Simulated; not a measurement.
# Cs2Lu2Cd2Cl6, PBE: a self-consistent calculation at fixed positions

Program: an electronic-structure code (development build), plane waves with its own PAW datasets. The cell is a known structure type with other elements put in, at an estimated volume. It was generated, and needn't be a real material.

## Input

Lengths are in Å, energies in eV and positions fractional. Keys for the starting density, mixing and convergence are left out.

```yaml
crystal:
  lattice:
    - [4.239193, 0.0, 0.0]
    - [2.119596, -8.032431, 0.0]
    - [0.0, 0.0, -11.134082]
  atoms:
    - { symbol: Cs, position: [0.74838, 0.50324, 0.25] }
    - { symbol: Cs, position: [0.25162, 0.49676, 0.75] }
    - { symbol: Lu, position: [0.0, 0.0, 0.5] }
    - { symbol: Lu, position: [0.0, 0.0, 0.0] }
    - { symbol: Cd, position: [0.45883, 0.08234, 0.25] }
    - { symbol: Cd, position: [0.54117, 0.91766, 0.75] }
    - { symbol: Cl, position: [0.37814, 0.24372, 0.4571] }
    - { symbol: Cl, position: [0.62186, 0.75628, 0.9571] }
    - { symbol: Cl, position: [0.62186, 0.75628, 0.5429] }
    - { symbol: Cl, position: [0.37814, 0.24372, 0.0429] }
    - { symbol: Cl, position: [0.0632, 0.8736, 0.25] }
    - { symbol: Cl, position: [0.9368, 0.1264, 0.75] }
kpoints:
  mp_grid: { grid: [5, 3, 2], shift: [0.0, 0.5, 0.5] }
magnetization:
  spin_polarized: false
scf:
  occupations: { method: methfessel_paxton, width: 0.024 }
  lower_state_search: "off"
hamiltonian:
  pseudopotentials: { kind: paw }
  xc: pbe
total_charge: -1
basis:
  ecutwfc: 420
```

## Result

- Free energy: -63794.6853 eV per cell, -5316.2238 eV per atom (its zero depends on the PAW datasets)
- Energy extrapolated to zero smearing: -63794.6853 eV per cell
- Valence electrons: 151
- k-points at the start of the run: 8
- Spin: not polarised

Electrons near each atom are the smooth valence density's integral over a sphere (radii in Å: Cs 1.40, Lu 1.40, Cd 1.40, Cl 1.28). The spheres may overlap, only waves up to 11 Å⁻¹ are summed, and the values aren't ionic charges.

| Atom | Electrons |
|---|---|
| Cs 1 | 6.70 |
| Cs 2 | 6.70 |
| Lu 3 | 22.74 |
| Lu 4 | 22.74 |
| Cd 5 | 18.83 |
| Cd 6 | 18.83 |
| Cl 7 | 6.24 |
| Cl 8 | 6.24 |
| Cl 9 | 6.24 |
| Cl 10 | 6.24 |
| Cl 11 | 6.26 |
| Cl 12 | 6.26 |

Long-wave Fourier components of the smooth valence density, as its integral over the cell times exp(-iG·r), in electrons:

| h k l | d, Å | Re | Im |
|---|---|---|---|
| 0 1 0 | 8.032 | 74.4 | 0.00 |
| 0 1 1 | 6.514 | -15.6 | 0.00 |
| 0 1 -1 | 6.514 | 15.6 | 0.00 |
| 0 0 2 | 5.567 | 4.12 | 0.00 |
| 0 1 2 | 4.575 | 16.2 | 0.00 |
| 0 1 -2 | 4.575 | 16.2 | 0.00 |
| 1 0 0 | 4.099 | 3.64 | 0.00 |
| 1 1 0 | 4.099 | 3.64 | 0.00 |
| 0 2 0 | 4.016 | 45.2 | 0.00 |
| 1 0 1 | 3.846 | -5.93 | 0.00 |
| 1 0 -1 | 3.846 | 5.93 | 0.00 |
| 1 1 1 | 3.846 | 5.93 | 0.00 |
| 1 1 -1 | 3.846 | -5.93 | 0.00 |
| 0 2 1 | 3.778 | -18.2 | 0.00 |

This state isn't known to be the ground state.
